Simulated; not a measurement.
# Ta2LaZn2H6Cs2Be2, r2SCAN: a self-consistent calculation at fixed positions

Program: an electronic-structure code (development build), plane waves with its own PAW datasets. The cell is a stack of two films. It was generated, and needn't be a real material.

## Input

Lengths are in Å, energies in eV and positions fractional. Keys for the starting density, mixing and convergence are left out.

```yaml
crystal:
  lattice:
    - [6.485672, -0.029397, 0.017873]
    - [0.021041, -4.635724, 0.0222]
    - [0.031896, -0.05535, 11.691926]
  atoms:
    - { symbol: Ta, position: [0.280045, 0.3124, 0.147557] }
    - { symbol: Ta, position: [0.792746, 0.815785, 0.050944] }
    - { symbol: La, position: [0.53426, 0.820173, 0.250154] }
    - { symbol: Zn, position: [0.905111, 0.320392, 0.151669] }
    - { symbol: Zn, position: [0.166868, 0.816626, 0.049385] }
    - { symbol: H, position: [0.867713, 0.284805, 0.722907] }
    - { symbol: H, position: [0.371713, 0.594292, 0.536423] }
    - { symbol: Cs, position: [0.369772, 0.490655, 0.807771] }
    - { symbol: Cs, position: [0.870533, 0.383773, 0.452675] }
    - { symbol: H, position: [0.069472, 0.977327, 0.84782] }
    - { symbol: H, position: [0.572056, 0.894666, 0.414207] }
    - { symbol: H, position: [0.171185, 0.895285, 0.41627] }
    - { symbol: H, position: [0.671384, 0.984634, 0.849987] }
    - { symbol: Be, position: [0.873952, 0.078096, 0.804427] }
    - { symbol: Be, position: [0.368739, 0.804305, 0.458448] }
kpoints:
  mp_grid: { grid: [3, 4, 2], shift: [0.5, 0.0, 0.0] }
magnetization:
  spin_polarized: false
scf:
  occupations: { method: fermi_dirac }
  lower_state_search: "off"
hamiltonian:
  pseudopotentials: { kind: paw }
  xc: r2scan
basis:
  ecutwfc: 500
```

## Result

- Free energy: -44450.2202 eV per cell, -2963.3480 eV per atom (its zero depends on the PAW datasets)
- Energy extrapolated to zero smearing: -44450.0670 eV per cell
- Valence electrons: 89
- k-points at the start of the run: 14
- Spin: not polarised

Electrons near each atom are the smooth valence density's integral over a sphere (radii in Å: Ta 1.40, La 1.40, Zn 1.40, H 0.66, Cs 1.40, Be 1.31). The spheres may overlap, only waves up to 11 Å⁻¹ are summed, and the values aren't ionic charges.

| Atom | Electrons |
|---|---|
| Ta 1 | 11.01 |
| Ta 2 | 10.97 |
| La 3 | 8.46 |
| Zn 4 | 11.46 |
| Zn 5 | 11.46 |
| H 6 | 0.72 |
| H 7 | 0.72 |
| Cs 8 | 6.68 |
| Cs 9 | 6.69 |
| H 10 | 0.68 |
| H 11 | 0.77 |
| H 12 | 0.68 |
| H 13 | 0.67 |
| Be 14 | 2.17 |
| Be 15 | 2.32 |

Long-wave Fourier components of the smooth valence density, as its integral over the cell times exp(-iG·r), in electrons:

| h k l | d, Å | Re | Im |
|---|---|---|---|
| 0 0 1 | 11.691 | 29.3 | -28.7 |
| 1 0 0 | 6.485 | 7.17 | -1.89 |
| 0 0 2 | 5.846 | 3.50 | -20.9 |
| 1 0 1 | 5.684 | 10.5 | -8.85 |
| 1 0 -1 | 5.658 | 6.37 | -1.91 |
| 0 1 0 | 4.635 | -2.97 | 3.74 |
| 1 0 2 | 4.354 | 10.2 | -8.47 |
| 1 0 -2 | 4.330 | 15.4 | 12.7 |
| 0 1 1 | 4.323 | 3.69 | 5.62 |
| 0 1 -1 | 4.295 | 6.68 | 8.47 |
| 0 0 3 | 3.897 | -16.9 | -22.9 |
| 1 1 0 | 3.787 | 0.05 | -5.29 |
| 1 -1 0 | 3.755 | -1.50 | 10.7 |
| 0 1 2 | 3.649 | 0.10 | 15.2 |

This state isn't known to be the ground state.
